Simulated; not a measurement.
# RbCd4P3, a composed functional: a self-consistent calculation at fixed positions

Program: an electronic-structure code (development build), plane waves with its own PAW datasets. The cell is a known structure type with other elements put in, then strained and with its atoms displaced. It was generated, and needn't be a real material.

## Input

Lengths are in Å, energies in eV and positions fractional. Keys for the starting density, mixing and convergence are left out.

```yaml
crystal:
  lattice:
    - [4.426609, -0.004763, -0.089394]
    - [-2.21743, 3.933592, 0.084863]
    - [-2.460682, 1.440418, 11.726295]
  atoms:
    - { symbol: Rb, position: [0.487782, 0.50182, 0.496586] }
    - { symbol: Cd, position: [0.061776, 0.899732, 0.255905] }
    - { symbol: Cd, position: [0.915892, 0.090875, 0.734515] }
    - { symbol: Cd, position: [0.320564, 0.704974, 0.898231] }
    - { symbol: Cd, position: [0.67888, 0.295992, 0.099126] }
    - { symbol: P, position: [0.226959, 0.761323, 0.691453] }
    - { symbol: P, position: [0.76792, 0.232645, 0.305517] }
    - { symbol: P, position: [0.038552, 0.006883, 0.008319] }
kpoints:
  mp_grid: { grid: [5, 5, 2], shift: [0.0, 0.0, 0.5] }
magnetization:
  spin_polarized: false
scf:
  occupations: { method: fermi_dirac }
  lower_state_search: "off"
hamiltonian:
  pseudopotentials: { kind: paw }
  xc: { exchange: { slater: 0.43, b88: 0.57 }, correlation: pbe }
basis:
  ecutwfc: 420
```

## Result

- Free energy: -38162.0291 eV per cell, -4770.2536 eV per atom (its zero depends on the PAW datasets)
- Energy extrapolated to zero smearing: -38162.0207 eV per cell
- Valence electrons: 104
- k-points at the start of the run: 25
- Spin: not polarised

Electrons near each atom are the smooth valence density's integral over a sphere (radii in Å: Rb 1.40, Cd 1.40, P 1.39). The spheres may overlap, only waves up to 11 Å⁻¹ are summed, and the values aren't ionic charges.

| Atom | Electrons |
|---|---|
| Rb 1 | 7.47 |
| Cd 2 | 18.75 |
| Cd 3 | 18.73 |
| Cd 4 | 18.73 |
| Cd 5 | 18.81 |
| P 6 | 4.48 |
| P 7 | 4.48 |
| P 8 | 4.32 |

Long-wave Fourier components of the smooth valence density, as its integral over the cell times exp(-iG·r), in electrons:

| h k l | d, Å | Re | Im |
|---|---|---|---|
| 0 0 1 | 11.659 | 21.7 | -0.29 |
| 0 0 2 | 5.830 | -19.4 | -2.13 |
| 0 1 0 | 3.897 | 14.6 | 0.72 |
| 0 0 3 | 3.886 | -1.39 | -0.32 |
| 1 -1 -1 | 3.854 | 17.5 | -0.49 |
| 0 1 1 | 3.852 | -6.02 | 0.44 |
| 1 0 0 | 3.819 | 12.2 | 0.84 |
| 1 0 -1 | 3.783 | -12.5 | 0.39 |
| 1 -1 0 | 3.731 | -5.09 | 0.46 |
| 1 -1 -2 | 3.591 | 6.24 | 0.11 |
| 0 1 -1 | 3.557 | 3.60 | -0.20 |
| 1 0 1 | 3.493 | 2.18 | -1.53 |
| 0 1 2 | 3.458 | -55.0 | -3.14 |
| 1 0 -2 | 3.412 | -56.3 | -0.35 |

This state isn't known to be the ground state.
